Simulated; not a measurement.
# InLi2Au, PBE with spin-orbit coupling: a self-consistent calculation at fixed positions

Program: an electronic-structure code (development build), plane waves with its own PAW datasets. The cell is strained, with displaced atoms. It was generated, and needn't be a real material.

## Input

Lengths are in Å, energies in eV and positions fractional. Keys for the starting density, mixing and convergence are left out.

```yaml
crystal:
  lattice:
    - [-0.014404, 3.192804, 3.199642]
    - [3.253239, -0.088929, 3.274167]
    - [3.181397, 3.195486, -0.017087]
  atoms:
    - { symbol: In, position: [0.972941, 0.082253, 0.958726] }
    - { symbol: Li, position: [0.342078, 0.222172, 0.232927] }
    - { symbol: Au, position: [0.795075, 0.652315, 0.844993] }
    - { symbol: Li, position: [0.50934, 0.524416, 0.475608] }
kpoints:
  mp_grid: { grid: [5, 5, 5], shift: [0.0, 0.5, 0.0] }
magnetization:
  noncollinear: true
  spin_orbit: true
scf:
  occupations: { method: fermi_dirac, width: 0.0179 }
hamiltonian:
  pseudopotentials: { kind: paw_fr }
  xc: pbe
basis:
  ecutwfc: 420
```

## Result

- Free energy: -19195.5759 eV per cell, -4798.8940 eV per atom (its zero depends on the PAW datasets)
- Energy extrapolated to zero smearing: -19195.5750 eV per cell
- Valence electrons: 38
- k-points at the start of the run: 63
- Spin: spinor wavefunctions, with every site's spin moment under 0.01 μB

Electrons near each atom are the smooth valence density's integral over a sphere (radii in Å: In 1.40, Li 1.40, Au 1.40). The spheres may overlap, only waves up to 11 Å⁻¹ are summed, and the values aren't ionic charges.

| Atom | Electrons |
|---|---|
| In 1 | 11.91 |
| Li 2 | 2.87 |
| Au 3 | 18.13 |
| Li 4 | 2.93 |

Long-wave Fourier components of the smooth valence density, as its integral over the cell times exp(-iG·r), in electrons:

| h k l | d, Å | Re | Im |
|---|---|---|---|
| 0 1 0 | 3.827 | -1.96 | 5.20 |
| 0 0 1 | 3.716 | 14.5 | 11.2 |
| 1 0 0 | 3.712 | 9.36 | 13.1 |
| 1 1 1 | 3.690 | 3.74 | -11.9 |
| 1 1 0 | 3.244 | -4.09 | -6.46 |
| 1 0 1 | 3.237 | -0.37 | 14.0 |
| 0 1 1 | 3.223 | -4.58 | -2.81 |
| 0 1 -1 | 2.324 | 10.2 | 3.78 |
| 1 -1 0 | 2.315 | 12.5 | -4.14 |
| 1 2 1 | 2.307 | 15.9 | -0.76 |
| 1 0 -1 | 2.267 | 16.3 | 0.79 |
| 2 1 1 | 2.260 | 15.3 | -5.31 |
| 1 1 2 | 2.255 | 14.0 | -5.56 |
| 1 -1 1 | 1.984 | 7.26 | 2.72 |

This state isn't known to be the ground state.
